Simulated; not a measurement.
# In3Cs6S18, r2SCAN: a self-consistent calculation at fixed positions

Program: an electronic-structure code (development build), plane waves with its own PAW datasets. The cell is a slab in vacuum. It was generated, and needn't be a real material.

## Input

Lengths are in Å, energies in eV and positions fractional. Keys for the starting density, mixing and convergence are left out.

```yaml
crystal:
  lattice:
    - [7.223816, 0.0, 0.0]
    - [3.610704, -6.328541, 0.0]
    - [0.0, 0.0, 31.00427693]
  atoms:
    - { symbol: In, position: [0.184623, 0.137073, 0.31992906] }
    - { symbol: In, position: [0.584649, 0.400439, 0.49924827] }
    - { symbol: In, position: [0.969493, 0.712546, 0.68227783] }
    - { symbol: Cs, position: [0.536894, 0.453798, 0.36327792] }
    - { symbol: Cs, position: [0.939671, 0.720638, 0.54548118] }
    - { symbol: Cs, position: [0.315422, 0.00461, 0.72315625] }
    - { symbol: Cs, position: [0.841869, 0.822635, 0.27680342] }
    - { symbol: Cs, position: [0.229442, 0.083957, 0.45725843] }
    - { symbol: Cs, position: [0.620886, 0.384152, 0.64254552] }
    - { symbol: S, position: [0.3332, 0.306139, 0.27415573] }
    - { symbol: S, position: [0.75332, 0.557748, 0.45769737] }
    - { symbol: S, position: [0.146291, 0.844847, 0.63628971] }
    - { symbol: S, position: [0.540373, 0.930617, 0.3707136] }
    - { symbol: S, position: [0.907803, 0.216133, 0.5505646] }
    - { symbol: S, position: [0.30406, 0.52134, 0.72512584] }
    - { symbol: S, position: [0.033881, 0.952043, 0.3662595] }
    - { symbol: S, position: [0.420863, 0.255747, 0.5415842] }
    - { symbol: S, position: [0.839981, 0.522342, 0.72175315] }
    - { symbol: S, position: [0.857125, 0.30955, 0.27665617] }
    - { symbol: S, position: [0.230879, 0.582761, 0.45841487] }
    - { symbol: S, position: [0.639706, 0.870091, 0.63691529] }
    - { symbol: S, position: [0.022707, 0.446732, 0.36238691] }
    - { symbol: S, position: [0.417964, 0.717819, 0.54811949] }
    - { symbol: S, position: [0.786343, 0.03387, 0.72584428] }
    - { symbol: S, position: [0.343478, 0.848617, 0.27850571] }
    - { symbol: S, position: [0.733389, 0.103234, 0.46152307] }
    - { symbol: S, position: [0.096189, 0.387279, 0.64139002] }
kpoints:
  mp_grid: { grid: [3, 3, 1], shift: [0.0, 0.5, 0.0] }
magnetization:
  spin_polarized: false
scf:
  occupations: { method: fermi_dirac, width: 0.0508 }
  lower_state_search: "off"
hamiltonian:
  pseudopotentials: { kind: paw }
  xc: r2scan
efield:
  axis: 3
  dipole_correction: true
basis:
  ecutwfc: 500
```

## Result

- Free energy: -67250.0084 eV per cell, -2490.7411 eV per atom (its zero depends on the PAW datasets)
- Energy extrapolated to zero smearing: -67249.8344 eV per cell
- Valence electrons: 201
- k-points at the start of the run: 5
- Spin: not polarised

Electrons near each atom are the smooth valence density's integral over a sphere (radii in Å: In 1.40, Cs 1.40, S 1.32). The spheres may overlap, only waves up to 11 Å⁻¹ are summed, and the values aren't ionic charges.

| Atom | Electrons |
|---|---|
| In 1 | 11.85 |
| In 2 | 11.92 |
| In 3 | 11.83 |
| Cs 4 | 6.70 |
| Cs 5 | 6.71 |
| Cs 6 | 6.70 |
| Cs 7 | 6.69 |
| Cs 8 | 6.71 |
| Cs 9 | 6.72 |
| S 10 | 5.04 |
| S 11 | 5.06 |
| S 12 | 5.07 |
| S 13 | 4.95 |
| S 14 | 4.98 |
| S 15 | 5.04 |
| S 16 | 4.99 |
| S 17 | 5.08 |
| S 18 | 5.07 |
| S 19 | 5.04 |
| S 20 | 5.01 |
| S 21 | 5.03 |
| S 22 | 5.05 |
| S 23 | 4.98 |
| S 24 | 5.05 |
| S 25 | 5.16 |
| S 26 | 5.17 |
| S 27 | 5.01 |

Long-wave Fourier components of the smooth valence density, as its integral over the cell times exp(-iG·r), in electrons:

| h k l | d, Å | Re | Im |
|---|---|---|---|
| 0 0 1 | 31.004 | -119 | 1.37 |
| 0 0 2 | 15.502 | -16.6 | -0.63 |
| 0 0 3 | 10.335 | 43.5 | -1.22 |
| 0 0 4 | 7.751 | 21.4 | 1.70 |
| 0 1 0 | 6.329 | -5.41 | -3.75 |
| 1 0 0 | 6.274 | 6.96 | -1.74 |
| 1 1 0 | 6.273 | 2.37 | 0.66 |
| 0 0 5 | 6.201 | -52.5 | -0.24 |
| 0 1 1 | 6.201 | -8.66 | -4.96 |
| 0 1 -1 | 6.201 | 27.0 | 15.8 |
| 1 0 1 | 6.150 | -7.63 | 2.04 |
| 1 0 -1 | 6.150 | 11.8 | -7.18 |
| 1 1 1 | 6.149 | -28.2 | 0.45 |
| 1 1 -1 | 6.149 | 9.08 | -2.17 |

This state isn't known to be the ground state.
